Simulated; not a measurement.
# YSi, a composed functional: a self-consistent calculation at fixed positions

Program: an electronic-structure code (development build), plane waves with its own PAW datasets. The cell is a known structure type with other elements put in, then strained and with its atoms displaced. It was generated, and needn't be a real material.

## Input

Lengths are in Å, energies in eV and positions fractional. Keys for the starting density, mixing and convergence are left out.

```yaml
crystal:
  lattice:
    - [0.008729, 2.857183, 2.872731]
    - [2.883368, 0.000632, 2.880829]
    - [2.890867, 2.872779, -0.006867]
  atoms:
    - { symbol: "Y", position: [0.51075, 0.506628, 0.466492] }
    - { symbol: Si, position: [0.01715, 0.009446, 0.962968] }
kpoints:
  mp_grid: { grid: [3, 3, 3], shift: [0, 0, 0] }
magnetization:
  spin_polarized: false
scf:
  occupations: { method: fermi_dirac }
hamiltonian:
  pseudopotentials: { kind: paw }
  xc: { exchange: pbe, correlation: pbe, exx: { coeff: 0.132 } }
basis:
  ecutwfc: 420
```

## Result

The hybrid ran on the mesh above. Its free energy and density were then corrected to a 5×5×5 mesh, by adding the change that a PBE run showed between the two meshes.

- Free energy: -4486.8787 eV per cell, -2243.4393 eV per atom (its zero depends on the PAW datasets)
- Valence electrons: 15
- k-points at the start of the run: 14
- Spin: not polarised

Electrons near each atom are the smooth valence density's integral over a sphere (radii in Å: Y 1.40, Si 1.40). The spheres may overlap, only waves up to 11 Å⁻¹ are summed, and the values aren't ionic charges.

| Atom | Electrons |
|---|---|
| Y 1 | 8.92 |
| Si 2 | 3.29 |

Long-wave Fourier components of the smooth valence density, as its integral over the cell times exp(-iG·r), in electrons:

| h k l | d, Å | Re | Im |
|---|---|---|---|
| 0 0 1 | 3.332 | -4.33 | -0.89 |
| 1 1 1 | 3.322 | -4.39 | -0.50 |
| 0 1 0 | 3.321 | -4.41 | 0.16 |
| 1 0 0 | 3.308 | -4.40 | 0.24 |
| 0 1 1 | 2.883 | 5.82 | 1.00 |
| 1 1 0 | 2.880 | 5.84 | -0.70 |
| 1 0 1 | 2.865 | 5.76 | 0.81 |
| 1 2 1 | 2.038 | 3.01 | 0.18 |
| 1 1 2 | 2.038 | 2.85 | 0.92 |
| 1 0 -1 | 2.037 | 2.89 | -0.83 |
| 0 1 -1 | 2.036 | 2.89 | -0.75 |
| 1 -1 0 | 2.026 | 2.95 | -0.08 |
| 2 1 1 | 2.026 | 2.95 | 0.10 |
| 0 1 2 | 1.740 | -2.08 | -0.83 |

This state isn't known to be the ground state.
